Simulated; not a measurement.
# Br4Se4Si4, PBE: a self-consistent calculation at fixed positions

Program: an electronic-structure code (development build), plane waves with its own PAW datasets. The cell is a known structure type with other elements put in, then strained and with its atoms displaced. It was generated, and needn't be a real material.

## Input

Lengths are in Å, energies in eV and positions fractional. Keys for the starting density, mixing and convergence are left out.

```yaml
crystal:
  lattice:
    - [7.96773, -0.050595, -0.156146]
    - [-0.060011, 9.512662, 0.061827]
    - [-0.075114, 0.025075, 3.898283]
  atoms:
    - { symbol: Br, position: [0.551132, 0.830481, 0.241006] }
    - { symbol: Br, position: [0.508353, 0.155846, 0.779272] }
    - { symbol: Br, position: [0.025038, 0.659287, 0.251677] }
    - { symbol: Br, position: [0.001248, 0.349328, 0.74354] }
    - { symbol: Se, position: [0.862212, 0.072556, 0.218273] }
    - { symbol: Se, position: [0.17209, 0.941644, 0.688386] }
    - { symbol: Se, position: [0.321625, 0.449437, 0.246091] }
    - { symbol: Se, position: [0.654808, 0.575503, 0.732998] }
    - { symbol: Si, position: [0.107727, 0.125407, 0.226776] }
    - { symbol: Si, position: [0.896676, 0.814262, 0.666786] }
    - { symbol: Si, position: [0.61721, 0.376477, 0.247639] }
    - { symbol: Si, position: [0.393109, 0.635258, 0.719097] }
kpoints:
  mp_grid: { grid: [3, 2, 5], shift: [0.5, 0.0, 0.0] }
magnetization:
  spin_polarized: false
scf:
  occupations: { method: fermi_dirac }
  lower_state_search: "off"
hamiltonian:
  pseudopotentials: { kind: paw }
  xc: pbe
basis:
  ecutwfc: 420
```

## Result

- Free energy: -35550.5673 eV per cell, -2962.5473 eV per atom (its zero depends on the PAW datasets)
- Energy extrapolated to zero smearing: -35550.4372 eV per cell
- Valence electrons: 108
- k-points at the start of the run: 16
- Spin: not polarised

Electrons near each atom are the smooth valence density's integral over a sphere (radii in Å: Br 1.40, Se 1.40, Si 1.40). The spheres may overlap, only waves up to 11 Å⁻¹ are summed, and the values aren't ionic charges.

| Atom | Electrons |
|---|---|
| Br 1 | 5.98 |
| Br 2 | 5.94 |
| Br 3 | 6.06 |
| Br 4 | 5.96 |
| Se 5 | 15.13 |
| Se 6 | 14.88 |
| Se 7 | 14.89 |
| Se 8 | 15.10 |
| Si 9 | 3.40 |
| Si 10 | 2.87 |
| Si 11 | 2.81 |
| Si 12 | 3.13 |

Long-wave Fourier components of the smooth valence density, as its integral over the cell times exp(-iG·r), in electrons:

| h k l | d, Å | Re | Im |
|---|---|---|---|
| 0 1 0 | 9.511 | -1.55 | 2.27 |
| 1 0 0 | 7.963 | 2.17 | -1.54 |
| 1 -1 0 | 6.143 | 21.9 | 3.61 |
| 1 1 0 | 6.069 | 20.2 | -2.60 |
| 0 2 0 | 4.756 | 27.0 | -5.37 |
| 1 -2 0 | 4.105 | -24.0 | -7.14 |
| 1 2 0 | 4.061 | 25.4 | -6.06 |
| 2 0 0 | 3.981 | -4.11 | -4.18 |
| 0 0 1 | 3.896 | -3.41 | -1.03 |
| 2 -1 0 | 3.689 | -12.5 | 2.90 |
| 2 1 0 | 3.657 | 17.6 | -0.22 |
| 0 1 1 | 3.621 | -10.7 | -4.55 |
| 0 1 -1 | 3.589 | 9.53 | -4.86 |
| 1 0 -1 | 3.554 | 0.01 | 8.39 |

This state isn't known to be the ground state.
